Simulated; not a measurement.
# NaN2Fe, a composed functional: a self-consistent calculation at fixed positions

Program: an electronic-structure code (development build), plane waves with its own PAW datasets. The cell is a known structure type with other elements put in, at an estimated volume. It was generated, and needn't be a real material.

## Input

Lengths are in Å, energies in eV and positions fractional. Keys for the starting density, mixing and convergence are left out.

```yaml
crystal:
  lattice:
    - [0.0, 2.73465376, 0.0]
    - [3.16086708, -1.36732738, 0.0]
    - [-0.05353001, 1.36732738, -5.21944272]
  atoms:
    - { symbol: Na, position: [0.5, 0.5, 0.5] }
    - { symbol: "N", position: [0.3334, 0.8895, 0.2227] }
    - { symbol: "N", position: [0.6666, 0.1105, 0.7773] }
    - { symbol: Fe, position: [0.0, 0.0, 0.0], spin: 4.0 }
kpoints:
  mp_grid: { grid: [5, 3, 2], shift: [0, 0, 0] }
magnetization:
  spin_polarized: true
scf:
  occupations: { method: fermi_dirac }
hamiltonian:
  pseudopotentials: { kind: paw }
  xc: { preset: r2scan0, exx: 0.053 }
basis:
  ecutwfc: 500
```

## Result

The hybrid ran on the mesh above. Its free energy and density were then corrected to a 7×6×4 mesh, by adding the change that an r2SCAN run showed between the two meshes.

- Free energy: -6741.4428 eV per cell, -1685.3607 eV per atom (its zero depends on the PAW datasets)
- Valence electrons: 35
- k-points at the start of the run: 16
- Spin: collinear
- Total spin moment of the cell: about 4.3 μB

Electrons near each atom are the smooth valence density's integral over a sphere (radii in Å: Na 1.40, N 1.02, Fe 1.40). The spheres may overlap, only waves up to 11 Å⁻¹ are summed, and the values aren't ionic charges. The spin moments are the program's own, from other spheres that don't overlap.

| Atom | Electrons | Spin moment, μB |
|---|---|---|
| Na 1 | 8.59 | 0.02 |
| N 2 | 4.88 | 0.59 |
| N 3 | 4.88 | 0.59 |
| Fe 4 | 16.90 | 2.64 |

Long-wave Fourier components of the smooth valence density, as its integral over the cell times exp(-iG·r), in electrons:

| h k l | d, Å | Re | Im |
|---|---|---|---|
| 0 0 1 | 5.219 | 7.49 | 0.00 |
| 0 1 0 | 3.161 | 10.3 | 0.00 |
| 0 1 -1 | 2.716 | 13.8 | 0.00 |
| 0 1 1 | 2.691 | 21.7 | 0.00 |
| 0 0 2 | 2.610 | 10.9 | 0.00 |
| 1 0 0 | 2.443 | 0.99 | 0.00 |
| 1 -1 1 | 2.443 | 0.99 | 0.00 |
| 1 0 1 | 2.438 | 10.7 | 0.00 |
| 1 -1 0 | 2.438 | 10.7 | 0.00 |
| 1 -1 2 | 2.039 | 17.1 | 0.00 |
| 1 0 -1 | 2.039 | 17.1 | 0.00 |
| 1 0 2 | 2.032 | 3.83 | 0.00 |
| 1 -1 -1 | 2.032 | 3.82 | 0.00 |
| 0 1 -2 | 2.023 | -0.89 | 0.00 |

This state isn't known to be the ground state. A hybrid can settle in a wrong state on a partly filled d or f shell, so these values are doubtful.
